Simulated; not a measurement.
# Li2Mg4, a composed functional: a self-consistent calculation at fixed positions

Program: an electronic-structure code (development build), plane waves with its own PAW datasets. The cell is a known structure type with other elements put in, at an estimated volume. It was generated, and needn't be a real material.

## Input

Lengths are in Å, energies in eV and positions fractional. Keys for the starting density, mixing and convergence are left out.

```yaml
crystal:
  lattice:
    - [3.552235, 0.0, 0.0]
    - [1.776117, -6.984936, 0.0]
    - [0.0, 0.0, -3.430835]
  atoms:
    - { symbol: Li, position: [0.10358, 0.79284, 0.75] }
    - { symbol: Li, position: [0.89642, 0.20716, 0.25] }
    - { symbol: Mg, position: [0.7473, 0.5054, 0.75] }
    - { symbol: Mg, position: [0.2527, 0.4946, 0.25] }
    - { symbol: Mg, position: [0.44727, 0.10546, 0.75] }
    - { symbol: Mg, position: [0.55273, 0.89454, 0.25] }
kpoints:
  mp_grid: { grid: [5, 3, 5], shift: [0.5, 0.0, 0.5] }
magnetization:
  spin_polarized: false
scf:
  occupations: { method: gaussian, width: 0.0206 }
  lower_state_search: "off"
hamiltonian:
  pseudopotentials: { kind: paw }
  xc:
    exchange: { pbe: { weight: 1.0, kappa: 0.852, mu: 0.2275 } }
    correlation: lda
basis:
  ecutwfc: 420
```

## Result

- Free energy: -8160.0133 eV per cell, -1360.0022 eV per atom (its zero depends on the PAW datasets)
- Energy extrapolated to zero smearing: -8160.0123 eV per cell
- Valence electrons: 46
- k-points at the start of the run: 24
- Spin: not polarised

Electrons near each atom are the smooth valence density's integral over a sphere (radii in Å: Li 1.40, Mg 1.40). The spheres may overlap, only waves up to 11 Å⁻¹ are summed, and the values aren't ionic charges.

| Atom | Electrons |
|---|---|
| Li 1 | 3.16 |
| Li 2 | 3.16 |
| Mg 3 | 9.36 |
| Mg 4 | 9.36 |
| Mg 5 | 9.34 |
| Mg 6 | 9.34 |

Long-wave Fourier components of the smooth valence density, as its integral over the cell times exp(-iG·r), in electrons:

| h k l | d, Å | Re | Im |
|---|---|---|---|
| 0 1 0 | 6.985 | -2.45 | 0.00 |
| 0 2 0 | 3.493 | 15.4 | 0.00 |
| 1 1 0 | 3.443 | -11.3 | 0.00 |
| 1 0 0 | 3.443 | -11.3 | 0.00 |
| 0 1 1 | 3.079 | 4.55 | 0.00 |
| 0 1 -1 | 3.079 | -4.55 | 0.00 |
| 1 2 0 | 2.824 | -8.23 | 0.00 |
| 1 -1 0 | 2.824 | -8.23 | 0.00 |
| 0 2 1 | 2.447 | 11.6 | 0.00 |
| 0 2 -1 | 2.447 | -11.6 | 0.00 |
| 1 0 1 | 2.430 | -6.60 | 0.00 |
| 1 0 -1 | 2.430 | 6.60 | 0.00 |
| 1 1 1 | 2.430 | 6.60 | 0.00 |
| 1 1 -1 | 2.430 | -6.60 | 0.00 |

This state isn't known to be the ground state.
